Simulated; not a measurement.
# IrTi, a composed functional: a self-consistent calculation at fixed positions

Program: an electronic-structure code (development build), plane waves with its own PAW datasets. The cell is a known structure type with other elements put in, at an estimated volume. It was generated, and needn't be a real material.

## Input

Lengths are in Å, energies in eV and positions fractional. Keys for the starting density, mixing and convergence are left out.

```yaml
crystal:
  lattice:
    - [3.107972, 0.0, 0.0]
    - [0.0, 3.107972, 0.0]
    - [0.0, 0.0, 3.107972]
  atoms:
    - { symbol: Ir, position: [0.0, 0.0, 0.0] }
    - { symbol: Ti, position: [0.5, 0.5, 0.5] }
kpoints:
  mp_grid: { grid: [6, 6, 6], shift: [0.5, 0.5, 0.5] }
magnetization:
  spin_polarized: false
scf:
  occupations: { method: fermi_dirac }
  lower_state_search: "off"
hamiltonian:
  pseudopotentials: { kind: paw }
  xc: { exchange: r2scan, correlation: pbesol }
basis:
  ecutwfc: 500
```

## Result

- Free energy: -14471.4130 eV per cell, -7235.7065 eV per atom (its zero depends on the PAW datasets)
- Energy extrapolated to zero smearing: -14471.3554 eV per cell
- Valence electrons: 29
- k-points at the start of the run: 10
- Spin: not polarised

Electrons near each atom are the smooth valence density's integral over a sphere (radii in Å: Ir 1.40, Ti 1.40). The spheres may overlap, only waves up to 11 Å⁻¹ are summed, and the values aren't ionic charges.

| Atom | Electrons |
|---|---|
| Ir 1 | 16.16 |
| Ti 2 | 11.14 |

Long-wave Fourier components of the smooth valence density, as its integral over the cell times exp(-iG·r), in electrons:

| h k l | d, Å | Re | Im |
|---|---|---|---|
| 0 0 1 | 3.108 | 2.86 | 0.00 |
| 0 1 0 | 3.108 | 2.86 | 0.00 |
| 1 0 0 | 3.108 | 2.86 | 0.00 |
| 0 1 1 | 2.198 | 12.0 | 0.00 |
| 0 1 -1 | 2.198 | 12.0 | 0.00 |
| 1 0 1 | 2.198 | 12.0 | 0.00 |
| 1 0 -1 | 2.198 | 12.0 | 0.00 |
| 1 1 0 | 2.198 | 12.0 | 0.00 |
| 1 -1 0 | 2.198 | 12.0 | 0.00 |
| 1 1 1 | 1.794 | 0.40 | 0.00 |
| 1 1 -1 | 1.794 | 0.40 | 0.00 |
| 1 -1 1 | 1.794 | 0.40 | 0.00 |
| 1 -1 -1 | 1.794 | 0.40 | 0.00 |
| 0 0 2 | 1.554 | 6.37 | 0.00 |

This state isn't known to be the ground state.
